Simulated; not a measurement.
# Ta2S6Ag2, PBE0: a self-consistent calculation at fixed positions

Program: an electronic-structure code (development build), plane waves with its own PAW datasets. The cell is strained, with displaced atoms. It was generated, and needn't be a real material.

## Input

Lengths are in Å, energies in eV and positions fractional. Keys for the starting density, mixing and convergence are left out.

```yaml
crystal:
  lattice:
    - [3.454002, 0.032984, -0.02181]
    - [1.658302, -7.207961, -0.024719]
    - [0.050066, -0.015225, -7.95684]
  atoms:
    - { symbol: Ta, position: [0.290198, 0.448529, 0.76157] }
    - { symbol: Ta, position: [0.73891, 0.50645, 0.233428] }
    - { symbol: S, position: [0.862512, 0.229261, 0.749308] }
    - { symbol: S, position: [0.137821, 0.756893, 0.243307] }
    - { symbol: Ag, position: [0.053265, 0.969069, 0.527834] }
    - { symbol: Ag, position: [0.9377, 0.036533, 0.999914] }
    - { symbol: S, position: [0.711632, 0.627994, 0.604076] }
    - { symbol: S, position: [0.388451, 0.349731, 0.072981] }
    - { symbol: S, position: [0.272805, 0.340743, 0.393805] }
    - { symbol: S, position: [0.643811, 0.668066, 0.953075] }
kpoints:
  mp_grid: { grid: [4, 2, 1], shift: [0, 0, 0] }
magnetization:
  spin_polarized: false
scf:
  occupations: { method: fermi_dirac }
hamiltonian:
  pseudopotentials: { kind: paw }
  xc: pbe0
basis:
  ecutwfc: 420
```

## Result

The hybrid ran on the mesh above. Its free energy and density were then corrected to a 5×3×3 mesh, by adding the change that a PBE run showed between the two meshes.

- Free energy: -40468.5230 eV per cell, -4046.8523 eV per atom (its zero depends on the PAW datasets)
- Valence electrons: 100
- k-points at the start of the run: 6
- Spin: not polarised

Electrons near each atom are the smooth valence density's integral over a sphere (radii in Å: Ta 1.40, S 1.32, Ag 1.40). The spheres may overlap, only waves up to 11 Å⁻¹ are summed, and the values aren't ionic charges.

| Atom | Electrons |
|---|---|
| Ta 1 | 11.19 |
| Ta 2 | 11.34 |
| S 3 | 5.69 |
| S 4 | 5.41 |
| Ag 5 | 17.84 |
| Ag 6 | 17.94 |
| S 7 | 5.40 |
| S 8 | 5.66 |
| S 9 | 5.47 |
| S 10 | 5.31 |

Long-wave Fourier components of the smooth valence density, as its integral over the cell times exp(-iG·r), in electrons:

| h k l | d, Å | Re | Im |
|---|---|---|---|
| 0 0 1 | 7.956 | 3.95 | 2.25 |
| 0 1 0 | 7.223 | 1.17 | -3.93 |
| 0 1 1 | 5.359 | 3.29 | -2.10 |
| 0 1 -1 | 5.338 | -6.68 | -9.74 |
| 0 0 2 | 3.978 | 12.1 | -6.75 |
| 0 2 0 | 3.612 | 28.6 | 2.55 |
| 0 1 2 | 3.491 | 39.6 | -0.90 |
| 0 1 -2 | 3.479 | 33.8 | 5.13 |
| 1 0 0 | 3.373 | 21.7 | 1.32 |
| 1 1 0 | 3.344 | 26.3 | 0.15 |
| 0 2 1 | 3.294 | 0.46 | -8.84 |
| 0 2 -1 | 3.284 | -1.20 | -11.9 |
| 1 0 1 | 3.119 | 1.83 | 11.0 |
| 1 1 1 | 3.098 | -3.32 | 6.17 |

This state isn't known to be the ground state.
